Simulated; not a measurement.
# Er4Se7Ag4, r2SCAN: a self-consistent calculation at fixed positions

Program: an electronic-structure code (development build), plane waves with its own PAW datasets. The cell is a crystal's, with a point defect. It was generated, and needn't be a real material. It carries a charge of -1 e.

## Input

Lengths are in Å, energies in eV and positions fractional. Keys for the starting density, mixing and convergence are left out.

```yaml
crystal:
  lattice:
    - [6.779075, -0.00115, 0.001977]
    - [-0.002309, 13.599218, -0.000821]
    - [0.0012, -0.000248, 4.111237]
  atoms:
    - { symbol: Er, position: [0.287175, 0.125847, 0.200402] }
    - { symbol: Er, position: [0.212069, 0.864522, 0.719601] }
    - { symbol: Er, position: [0.795631, 0.373416, 0.775745] }
    - { symbol: Er, position: [0.709182, 0.626339, 0.307556] }
    - { symbol: Se, position: [0.478708, 0.028273, 0.722637] }
    - { symbol: Se, position: [0.013724, 0.973522, 0.226444] }
    - { symbol: Se, position: [0.529251, 0.527171, 0.754921] }
    - { symbol: Se, position: [0.090171, 0.227354, 0.727187] }
    - { symbol: Se, position: [0.423412, 0.767465, 0.254332] }
    - { symbol: Se, position: [0.583282, 0.277363, 0.233996] }
    - { symbol: Se, position: [0.916855, 0.724901, 0.76721] }
    - { symbol: Ag, position: [0.297772, 0.374894, 0.03003] }
    - { symbol: Ag, position: [0.213036, 0.623066, 0.485916] }
    - { symbol: Ag, position: [0.798084, 0.118434, 0.993938] }
    - { symbol: Ag, position: [0.705173, 0.875841, 0.514757] }
kpoints:
  mp_grid: { grid: [3, 2, 5], shift: [0.5, 0.0, 0.5] }
magnetization:
  spin_polarized: false
scf:
  occupations: { method: fermi_dirac }
hamiltonian:
  pseudopotentials: { kind: paw }
  xc: r2scan
total_charge: -1
basis:
  ecutwfc: 500
```

## Result

- Free energy: -117155.9303 eV per cell, -7810.3954 eV per atom (its zero depends on the PAW datasets)
- Energy extrapolated to zero smearing: -117155.1540 eV per cell
- Valence electrons: 277
- k-points at the start of the run: 16
- Spin: not polarised

Electrons near each atom are the smooth valence density's integral over a sphere (radii in Å: Er 1.40, Se 1.40, Ag 1.40). The spheres may overlap, only waves up to 11 Å⁻¹ are summed, and the values aren't ionic charges.

| Atom | Electrons |
|---|---|
| Er 1 | 20.04 |
| Er 2 | 20.01 |
| Er 3 | 20.00 |
| Er 4 | 20.10 |
| Se 5 | 15.23 |
| Se 6 | 15.21 |
| Se 7 | 15.25 |
| Se 8 | 15.19 |
| Se 9 | 15.26 |
| Se 10 | 15.24 |
| Se 11 | 15.21 |
| Ag 12 | 18.00 |
| Ag 13 | 17.99 |
| Ag 14 | 18.01 |
| Ag 15 | 18.02 |

Long-wave Fourier components of the smooth valence density, as the integral over the cell of the density times exp(-iG·r), in electrons:

| h k l | d, Å | Re | Im |
|---|---|---|---|
| 0 1 0 | 13.599 | 13.9 | 3.77 |
| 0 2 0 | 6.800 | -16.4 | -5.95 |
| 1 0 0 | 6.779 | -15.2 | -1.18 |
| 1 -1 0 | 6.068 | 16.7 | -16.0 |
| 1 1 0 | 6.066 | 13.9 | -13.6 |
| 1 -2 0 | 4.802 | -11.3 | 2.02 |
| 1 2 0 | 4.800 | -12.7 | 3.35 |
| 0 3 0 | 4.533 | 14.1 | 2.32 |
| 0 0 1 | 4.111 | -0.90 | 12.0 |
| 0 1 -1 | 3.936 | 3.16 | -42.2 |
| 0 1 1 | 3.935 | 3.06 | -59.6 |
| 1 -3 0 | 3.769 | 10.7 | 11.2 |
| 1 3 0 | 3.768 | 7.30 | 21.6 |
| 0 2 -1 | 3.518 | 35.6 | -7.75 |

This state isn't known to be the ground state. Spin polarisation was switched off, and a magnetic state may lie much lower.
